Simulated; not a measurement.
# ClZn5, PBEsol: a self-consistent calculation at fixed positions

Program: an electronic-structure code (development build), plane waves with its own PAW datasets. The cell is a known structure type with other elements put in, then strained and with its atoms displaced. It was generated, and needn't be a real material.

## Input

Lengths are in Å, energies in eV and positions fractional. Keys for the starting density, mixing and convergence are left out.

```yaml
crystal:
  lattice:
    - [2.877356, 4.643314, -0.112328]
    - [-2.586048, 4.475127, -0.01367]
    - [-0.07656, -0.056451, 4.231403]
  atoms:
    - { symbol: Cl, position: [0.982204, 0.9742, 0.030236] }
    - { symbol: Zn, position: [0.513912, 0.55693, 0.44167] }
    - { symbol: Zn, position: [0.479159, 0.034206, 0.507271] }
    - { symbol: Zn, position: [0.005232, 0.504963, 0.497786] }
    - { symbol: Zn, position: [0.344643, 0.358517, 0.017988] }
    - { symbol: Zn, position: [0.667372, 0.690706, 0.960743] }
kpoints:
  mp_grid: { grid: [4, 4, 4], shift: [0.5, 0.5, 0.0] }
magnetization:
  spin_polarized: false
scf:
  occupations: { method: fermi_dirac, width: 0.0169 }
  lower_state_search: "off"
hamiltonian:
  pseudopotentials: { kind: paw }
  xc: pbesol
basis:
  ecutwfc: 420
```

## Result

- Free energy: -17464.5887 eV per cell, -2910.7648 eV per atom (its zero depends on the PAW datasets)
- Energy extrapolated to zero smearing: -17464.5871 eV per cell
- Valence electrons: 67
- k-points at the start of the run: 32
- Spin: not polarised

Electrons near each atom are the smooth valence density's integral over a sphere (radii in Å: Cl 1.28, Zn 1.40). The spheres may overlap, only waves up to 11 Å⁻¹ are summed, and the values aren't ionic charges.

| Atom | Electrons |
|---|---|
| Cl 1 | 6.12 |
| Zn 2 | 11.40 |
| Zn 3 | 11.34 |
| Zn 4 | 11.22 |
| Zn 5 | 11.27 |
| Zn 6 | 11.32 |

Long-wave Fourier components of the smooth valence density, as its integral over the cell times exp(-iG·r), in electrons:

| h k l | d, Å | Re | Im |
|---|---|---|---|
| 1 0 0 | 4.811 | -15.6 | 0.21 |
| 0 1 0 | 4.555 | -14.5 | 4.05 |
| 1 1 0 | 4.551 | -15.1 | 0.29 |
| 0 0 1 | 4.228 | -4.59 | -2.84 |
| 1 0 -1 | 3.248 | 5.05 | -0.10 |
| 1 1 -1 | 3.138 | 4.32 | 9.69 |
| 0 1 1 | 3.124 | 1.47 | 3.04 |
| 1 0 1 | 3.108 | 0.38 | 2.65 |
| 0 1 -1 | 3.074 | 4.29 | -2.12 |
| 1 1 1 | 3.059 | 7.02 | 0.07 |
| 1 -1 0 | 2.726 | 11.2 | 1.15 |
| 2 1 0 | 2.724 | 11.5 | 2.74 |
| 1 2 0 | 2.584 | 12.1 | 3.00 |
| 2 0 0 | 2.405 | 17.5 | 1.19 |

This state isn't known to be the ground state.
